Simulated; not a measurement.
# Al, PBE: a self-consistent calculation at fixed positions

Program: an electronic-structure code (development build), plane waves with its own PAW datasets. The system is an isolated atom, molecule or cluster in a periodic box.

## Input

Lengths are in Å, energies in eV and positions fractional. Keys for the starting density, mixing and convergence are left out.

```yaml
crystal:
  lattice:
    - [9.542913, 0.0, 0.0]
    - [0.0, 8.441652, 0.0]
    - [0.0, 0.0, 8.884591]
  atoms:
    - { symbol: Al, position: [0.041315, 0.123979, 0.270939] }
kpoints:
  mp_grid: { grid: [1, 1, 1], shift: [0.0, 0.0, 0.0] }
magnetization:
  spin_polarized: false
scf:
  occupations: { method: fermi_dirac }
  lower_state_search: "off"
hamiltonian:
  pseudopotentials: { kind: paw }
  xc: pbe
basis:
  ecutwfc: 420
```

## Result

- Free energy: -534.0121 eV per cell, -534.0121 eV per atom (its zero depends on the PAW datasets)
- Energy extrapolated to zero smearing: -533.8771 eV per cell
- Valence electrons: 3
- k-points at the start of the run: 1
- Spin: not polarised

Electrons near each atom are the smooth valence density's integral over a sphere (radii in Å: Al 1.40). The spheres may overlap, only waves up to 11 Å⁻¹ are summed, and the values aren't ionic charges.

| Atom | Electrons |
|---|---|
| Al 1 | 1.54 |

Long-wave Fourier components of the smooth valence density, as its integral over the cell times exp(-iG·r), in electrons:

| h k l | d, Å | Re | Im |
|---|---|---|---|
| 1 0 0 | 9.543 | 2.38 | -0.63 |
| 0 0 1 | 8.885 | -0.32 | -2.39 |
| 0 1 0 | 8.442 | 1.68 | -1.66 |
| 1 0 1 | 6.503 | -0.76 | -1.84 |
| 1 0 -1 | 6.503 | 0.25 | 1.97 |
| 1 1 0 | 6.323 | 0.99 | -1.69 |
| 1 -1 0 | 6.323 | 1.70 | 0.97 |
| 0 1 1 | 6.120 | -1.51 | -1.17 |
| 0 1 -1 | 6.120 | 1.15 | 1.52 |
| 1 1 1 | 5.152 | -1.46 | -0.62 |
| 1 1 -1 | 5.152 | 1.25 | 0.98 |
| 1 -1 1 | 5.152 | 0.60 | -1.47 |
| 1 -1 -1 | 5.152 | -0.96 | 1.26 |
| 2 0 0 | 4.771 | 1.22 | -0.70 |

This state isn't known to be the ground state.
